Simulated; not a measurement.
# S8Ba4Cd4, r2SCAN: a self-consistent calculation at fixed positions

Program: an electronic-structure code (development build), plane waves with its own PAW datasets. The cell is a slab in vacuum. It was generated, and needn't be a real material.

## Input

Lengths are in Å, energies in eV and positions fractional. Keys for the starting density, mixing and convergence are left out.

```yaml
crystal:
  lattice:
    - [4.111361, 0.0, 0.0]
    - [-0.012278, -15.374946, 0.0]
    - [0.0, 0.0, 22.90474858]
  atoms:
    - { symbol: S, position: [0.243032, 0.81176, 0.46205488] }
    - { symbol: S, position: [0.771858, 0.358774, 0.52197599] }
    - { symbol: S, position: [0.254968, 0.940879, 0.60381492] }
    - { symbol: S, position: [0.730794, 0.275652, 0.37110209] }
    - { symbol: Ba, position: [0.751178, 0.68147, 0.41380418] }
    - { symbol: Ba, position: [0.231537, 0.33936, 0.61713459] }
    - { symbol: Ba, position: [0.717833, 0.961304, 0.49942329] }
    - { symbol: Ba, position: [0.224277, 0.40874, 0.41940742] }
    - { symbol: S, position: [0.76995, 0.176501, 0.62889791] }
    - { symbol: S, position: [0.243171, 0.575789, 0.5018188] }
    - { symbol: S, position: [0.722038, 0.715477, 0.6243573] }
    - { symbol: S, position: [0.210527, 0.113023, 0.48170346] }
    - { symbol: Cd, position: [0.255509, 0.07131, 0.62058066] }
    - { symbol: Cd, position: [0.777654, 0.531959, 0.55196208] }
    - { symbol: Cd, position: [0.250176, 0.760334, 0.564134] }
    - { symbol: Cd, position: [0.702197, 0.205936, 0.48987672] }
kpoints:
  mp_grid: { grid: [5, 2, 1], shift: [0.5, 0.0, 0.0] }
magnetization:
  spin_polarized: false
scf:
  occupations: { method: methfessel_paxton, width: 0.1824 }
  lower_state_search: "off"
hamiltonian:
  pseudopotentials: { kind: paw }
  xc: r2scan
efield:
  axis: 3
  dipole_correction: true
  amplitude: -0.079
basis:
  ecutwfc: 500
```

## Result

- Free energy: -64192.4584 eV per cell, -4012.0286 eV per atom (its zero depends on the PAW datasets)
- Energy extrapolated to zero smearing: -64192.4571 eV per cell
- Valence electrons: 168
- k-points at the start of the run: 6
- Spin: not polarised

Electrons near each atom are the smooth valence density's integral over a sphere (radii in Å: S 1.32, Ba 1.40, Cd 1.40). The spheres may overlap, only waves up to 11 Å⁻¹ are summed, and the values aren't ionic charges.

| Atom | Electrons |
|---|---|
| S 1 | 5.37 |
| S 2 | 5.41 |
| S 3 | 5.64 |
| S 4 | 5.11 |
| Ba 5 | 7.33 |
| Ba 6 | 7.35 |
| Ba 7 | 7.36 |
| Ba 8 | 7.36 |
| S 9 | 5.28 |
| S 10 | 5.43 |
| S 11 | 5.13 |
| S 12 | 5.36 |
| Cd 13 | 19.02 |
| Cd 14 | 18.73 |
| Cd 15 | 18.70 |
| Cd 16 | 18.71 |

Long-wave Fourier components of the smooth valence density, as its integral over the cell times exp(-iG·r), in electrons:

| h k l | d, Å | Re | Im |
|---|---|---|---|
| 0 0 1 | 22.905 | -146 | 29.9 |
| 0 1 0 | 15.375 | 1.38 | -9.74 |
| 0 1 1 | 12.766 | -0.76 | 18.2 |
| 0 1 -1 | 12.766 | 3.08 | -5.65 |
| 0 0 2 | 11.452 | 91.0 | -44.9 |
| 0 1 2 | 9.184 | -1.11 | -14.2 |
| 0 1 -2 | 9.184 | -12.3 | 15.6 |
| 0 2 0 | 7.688 | -14.5 | -18.7 |
| 0 0 3 | 7.635 | -32.1 | 39.5 |
| 0 2 1 | 7.288 | 22.1 | 22.7 |
| 0 2 -1 | 7.288 | 2.32 | 8.88 |
| 0 1 3 | 6.838 | -0.88 | 1.77 |
| 0 1 -3 | 6.838 | 21.7 | -9.84 |
| 0 2 2 | 6.383 | -20.7 | -19.9 |

This state isn't known to be the ground state.
